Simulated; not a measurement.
# CdS4Na2Sn, PBEsol: a self-consistent calculation at fixed positions

Program: an electronic-structure code (development build), plane waves with its own PAW datasets. The cell is a crystal's, with a point defect. It was generated, and needn't be a real material.

## Input

Lengths are in Å, energies in eV and positions fractional. Keys for the starting density, mixing and convergence are left out.

```yaml
crystal:
  lattice:
    - [4.662352, 4.881752, -0.0313]
    - [4.671412, -4.890678, 0.049706]
    - [4.664749, 0.035735, -4.768519]
  atoms:
    - { symbol: Cd, position: [0.011704, 0.991874, 0.503748] }
    - { symbol: S, position: [0.294848, 0.751059, 0.985614] }
    - { symbol: Na, position: [0.749883, 0.191977, 0.046272] }
    - { symbol: Na, position: [0.556657, 0.469327, 0.498616] }
    - { symbol: S, position: [0.628869, 0.846568, 0.982379] }
    - { symbol: S, position: [0.148995, 0.395862, 0.028616] }
    - { symbol: S, position: [0.345822, 0.086278, 0.585831] }
    - { symbol: Sn, position: [0.930662, 0.660709, 0.439414] }
kpoints:
  mp_grid: { grid: [4, 3, 4], shift: [0.0, 0.5, 0.0] }
magnetization:
  spin_polarized: false
scf:
  occupations: { method: fermi_dirac }
  lower_state_search: "off"
hamiltonian:
  pseudopotentials: { kind: paw }
  xc: pbesol
basis:
  ecutwfc: 420
```

## Result

- Free energy: -20625.2992 eV per cell, -2578.1624 eV per atom (its zero depends on the PAW datasets)
- Energy extrapolated to zero smearing: -20625.2149 eV per cell
- Valence electrons: 76
- k-points at the start of the run: 26
- Spin: not polarised

Electrons near each atom are the smooth valence density's integral over a sphere (radii in Å: Cd 1.40, S 1.32, Na 1.40, Sn 1.40). The spheres may overlap, only waves up to 11 Å⁻¹ are summed, and the values aren't ionic charges.

| Atom | Electrons |
|---|---|
| Cd 1 | 18.80 |
| S 2 | 5.18 |
| Na 3 | 8.23 |
| Na 4 | 8.43 |
| S 5 | 5.21 |
| S 6 | 5.13 |
| S 7 | 5.17 |
| Sn 8 | 12.30 |

Long-wave Fourier components of the smooth valence density, as the integral over the cell of the density times exp(-iG·r), in electrons:

| h k l | d, Å | Re | Im |
|---|---|---|---|
| 0 1 0 | 5.551 | 9.38 | 4.86 |
| 1 0 1 | 5.535 | -13.6 | -5.58 |
| 1 0 0 | 5.484 | 16.0 | 5.61 |
| 0 1 1 | 5.482 | -4.30 | -2.89 |
| 1 -1 0 | 4.886 | 11.4 | -8.89 |
| 0 0 1 | 4.777 | -18.2 | -3.62 |
| 1 1 1 | 4.667 | -5.78 | -0.07 |
| 1 -1 1 | 3.445 | -28.4 | 28.5 |
| 1 -1 -1 | 3.388 | -26.6 | 23.4 |
| 0 2 1 | 3.378 | -29.3 | 10.5 |
| 2 0 1 | 3.372 | -33.3 | -7.26 |
| 1 1 0 | 3.342 | 14.1 | 4.13 |
| 1 1 2 | 3.334 | 14.3 | -2.80 |
| 1 -2 0 | 2.943 | 0.02 | 1.30 |

This state isn't known to be the ground state.
